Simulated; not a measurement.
# Sm3In3Mg3, a composed functional: a self-consistent calculation at fixed positions

Program: an electronic-structure code (development build), plane waves with its own PAW datasets. The cell is a slab in vacuum. It was generated, and needn't be a real material.

## Input

Lengths are in Å, energies in eV and positions fractional. Keys for the starting density, mixing and convergence are left out.

```yaml
crystal:
  lattice:
    - [4.725693, 0.0, 0.0]
    - [-0.030642, -7.621103, 0.0]
    - [0.0, 0.0, 21.96717813]
  atoms:
    - { symbol: Sm, position: [0.984751, 0.785214, 0.55950183] }
    - { symbol: Sm, position: [0.92705, 0.307439, 0.5313148] }
    - { symbol: Sm, position: [0.921275, 0.625107, 0.39400479] }
    - { symbol: In, position: [0.995147, 0.053322, 0.38694092] }
    - { symbol: Mg, position: [0.534058, 0.959076, 0.46911365] }
    - { symbol: Mg, position: [0.449751, 0.428376, 0.61305909] }
    - { symbol: Mg, position: [0.523788, 0.311191, 0.39593442] }
    - { symbol: In, position: [0.490505, 0.551239, 0.50098632] }
    - { symbol: In, position: [0.425065, 0.067329, 0.59333836] }
kpoints:
  mp_grid: { grid: [4, 3, 1], shift: [0.0, 0.0, 0.0] }
magnetization:
  spin_polarized: false
scf:
  occupations: { method: fermi_dirac }
  lower_state_search: "off"
hamiltonian:
  pseudopotentials: { kind: paw }
  xc: { exchange: pbe, correlation: lyp }
efield:
  axis: 3
  dipole_correction: true
  amplitude: 0.192
basis:
  ecutwfc: 420
```

## Result

- Free energy: -47254.3885 eV per cell, -5250.4876 eV per atom (its zero depends on the PAW datasets)
- Energy extrapolated to zero smearing: -47253.5708 eV per cell
- Valence electrons: 117
- k-points at the start of the run: 7
- Spin: not polarised

Electrons near each atom are the smooth valence density's integral over a sphere (radii in Å: Sm 1.40, In 1.40, Mg 1.40). The spheres may overlap, only waves up to 11 Å⁻¹ are summed, and the values aren't ionic charges.

| Atom | Electrons |
|---|---|
| Sm 1 | 13.69 |
| Sm 2 | 13.76 |
| Sm 3 | 13.68 |
| In 4 | 11.45 |
| Mg 5 | 8.94 |
| Mg 6 | 8.99 |
| Mg 7 | 8.91 |
| In 8 | 11.75 |
| In 9 | 11.56 |

Long-wave Fourier components of the smooth valence density, as the integral over the cell of the density times exp(-iG·r), in electrons:

| h k l | d, Å | Re | Im |
|---|---|---|---|
| 0 0 1 | 21.967 | -101 | -3.62 |
| 0 0 2 | 10.984 | 60.5 | 2.75 |
| 0 1 0 | 7.621 | -3.91 | -4.81 |
| 0 0 3 | 7.322 | -14.8 | 3.70 |
| 0 1 1 | 7.200 | 5.56 | 2.95 |
| 0 1 -1 | 7.200 | 2.22 | 3.29 |
| 0 1 2 | 6.261 | -6.29 | 0.76 |
| 0 1 -2 | 6.261 | -1.44 | 1.14 |
| 0 0 4 | 5.492 | -17.9 | -12.9 |
| 0 1 3 | 5.280 | 6.00 | -4.16 |
| 0 1 -3 | 5.280 | 2.09 | -5.80 |
| 1 0 0 | 4.726 | -0.39 | 7.70 |
| 1 0 1 | 4.620 | 8.46 | -17.5 |
| 1 0 -1 | 4.620 | -6.59 | 2.91 |

This state isn't known to be the ground state. Spin polarisation was switched off, and a magnetic state may lie much lower.
